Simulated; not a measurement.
# PbCsBr3, a composed functional: a self-consistent calculation at fixed positions

Program: an electronic-structure code (development build), plane waves with its own PAW datasets. The cell is strained, with displaced atoms. It was generated, and needn't be a real material.

## Input

Lengths are in Å, energies in eV and positions fractional. Keys for the starting density, mixing and convergence are left out.

```yaml
crystal:
  lattice:
    - [5.558877, -0.101933, -0.107825]
    - [-0.101933, 5.793104, 0.024758]
    - [-0.107825, 0.024758, 5.362649]
  atoms:
    - { symbol: Pb, position: [0.509113, 0.453792, 0.514025] }
    - { symbol: Cs, position: [0.011969, 0.989375, 0.941604] }
    - { symbol: Br, position: [0.008461, 0.516057, 0.467645] }
    - { symbol: Br, position: [0.47647, 0.963799, 0.492632] }
    - { symbol: Br, position: [0.44303, 0.514165, 0.018879] }
kpoints:
  mp_grid: { grid: [2, 2, 3], shift: [0, 0, 0] }
magnetization:
  spin_polarized: false
scf:
  occupations: { method: fermi_dirac }
hamiltonian:
  pseudopotentials: { kind: paw }
  xc:
    exchange: pbe
    correlation: pbe
    exx: { coeff: 0.212, omega: 0.168 }
basis:
  ecutwfc: 420
```

## Result

The hybrid ran on the mesh above. Its free energy and density were then corrected to a 3×3×4 mesh, by adding the change that a PBE run showed between the two meshes.

- Free energy: -25944.7661 eV per cell, -5188.9532 eV per atom (its zero depends on the PAW datasets)
- Valence electrons: 44
- k-points at the start of the run: 8
- Spin: not polarised

Electrons near each atom are the smooth valence density's integral over a sphere (radii in Å: Pb 1.40, Cs 1.40, Br 1.40). The spheres may overlap, only waves up to 11 Å⁻¹ are summed, and the values aren't ionic charges.

| Atom | Electrons |
|---|---|
| Pb 1 | 11.99 |
| Cs 2 | 6.68 |
| Br 3 | 6.16 |
| Br 4 | 6.13 |
| Br 5 | 6.20 |

Long-wave Fourier components of the smooth valence density, as its integral over the cell times exp(-iG·r), in electrons:

| h k l | d, Å | Re | Im |
|---|---|---|---|
| 0 1 0 | 5.790 | -10.2 | -0.48 |
| 1 0 0 | 5.553 | -10.1 | -2.87 |
| 0 0 1 | 5.359 | -10.6 | 1.18 |
| 1 -1 0 | 4.081 | 8.84 | -1.91 |
| 0 1 1 | 3.949 | 9.24 | 3.98 |
| 1 1 0 | 3.938 | 9.56 | 2.34 |
| 1 0 -1 | 3.934 | 9.76 | -2.12 |
| 0 1 -1 | 3.918 | 8.60 | -0.04 |
| 1 0 1 | 3.783 | 9.15 | -0.89 |
| 1 -1 -1 | 3.302 | 4.86 | 1.24 |
| 1 1 -1 | 3.208 | 4.74 | -2.62 |
| 1 -1 1 | 3.194 | 5.51 | 5.84 |
| 1 1 1 | 3.140 | 4.40 | 1.92 |
| 0 2 0 | 2.895 | 16.5 | 4.54 |

This state isn't known to be the ground state.
